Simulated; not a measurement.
# Cs2InAgCl6, r2SCAN: a self-consistent calculation at fixed positions

Program: an electronic-structure code (development build), plane waves with its own PAW datasets. The cell is strained, with displaced atoms. It was generated, and needn't be a real material.

## Input

Lengths are in Å, energies in eV and positions fractional. Keys for the starting density, mixing and convergence are left out.

```yaml
crystal:
  lattice:
    - [-0.04049, 5.146155, 5.416965]
    - [5.515901, -0.188333, 5.564808]
    - [5.201918, 4.980014, 0.125651]
  atoms:
    - { symbol: Cs, position: [0.267704, 0.269502, 0.232285] }
    - { symbol: Cs, position: [0.757508, 0.740025, 0.754581] }
    - { symbol: In, position: [0.02024, 0.002532, 0.96744] }
    - { symbol: Ag, position: [0.527789, 0.498537, 0.48939] }
    - { symbol: Cl, position: [0.787065, 0.222827, 0.211304] }
    - { symbol: Cl, position: [0.241438, 0.753358, 0.253931] }
    - { symbol: Cl, position: [0.254314, 0.730743, 0.742887] }
    - { symbol: Cl, position: [0.754128, 0.213435, 0.799355] }
    - { symbol: Cl, position: [0.221559, 0.248289, 0.742882] }
    - { symbol: Cl, position: [0.748207, 0.777687, 0.239107] }
kpoints:
  mp_grid: { grid: [3, 3, 3], shift: [0.0, 0.5, 0.0] }
magnetization:
  spin_polarized: false
scf:
  occupations: { method: fermi_dirac }
  lower_state_search: "off"
hamiltonian:
  pseudopotentials: { kind: paw }
  xc: r2scan
basis:
  ecutwfc: 500
```

## Result

- Free energy: -31104.7322 eV per cell, -3110.4732 eV per atom (its zero depends on the PAW datasets)
- Energy extrapolated to zero smearing: -31104.7322 eV per cell
- Valence electrons: 92
- k-points at the start of the run: 14
- Spin: not polarised

Electrons near each atom are the smooth valence density's integral over a sphere (radii in Å: Cs 1.40, In 1.40, Ag 1.40, Cl 1.28). The spheres may overlap, only waves up to 11 Å⁻¹ are summed, and the values aren't ionic charges.

| Atom | Electrons |
|---|---|
| Cs 1 | 6.68 |
| Cs 2 | 6.67 |
| In 3 | 11.41 |
| Ag 4 | 17.82 |
| Cl 5 | 6.25 |
| Cl 6 | 6.22 |
| Cl 7 | 6.22 |
| Cl 8 | 6.32 |
| Cl 9 | 6.25 |
| Cl 10 | 6.22 |

Long-wave Fourier components of the smooth valence density, as its integral over the cell times exp(-iG·r), in electrons:

| h k l | d, Å | Re | Im |
|---|---|---|---|
| 0 1 0 | 6.388 | -4.35 | -0.12 |
| 1 0 0 | 6.166 | -3.57 | 1.57 |
| 1 1 1 | 6.086 | -2.36 | 2.41 |
| 0 0 1 | 5.906 | -2.34 | 0.88 |
| 1 1 0 | 5.423 | 26.0 | -1.50 |
| 0 1 1 | 5.365 | 26.4 | -1.23 |
| 1 0 1 | 5.149 | 26.0 | 3.04 |
| 1 2 1 | 3.914 | 23.6 | -4.05 |
| 1 -1 0 | 3.846 | 23.1 | 0.95 |
| 0 1 -1 | 3.737 | 22.9 | -4.43 |
| 2 1 1 | 3.731 | 22.3 | -6.58 |
| 1 0 -1 | 3.721 | 21.8 | -3.63 |
| 1 1 2 | 3.596 | 22.3 | 1.90 |
| 0 2 1 | 3.336 | -3.54 | -0.43 |

This state isn't known to be the ground state.
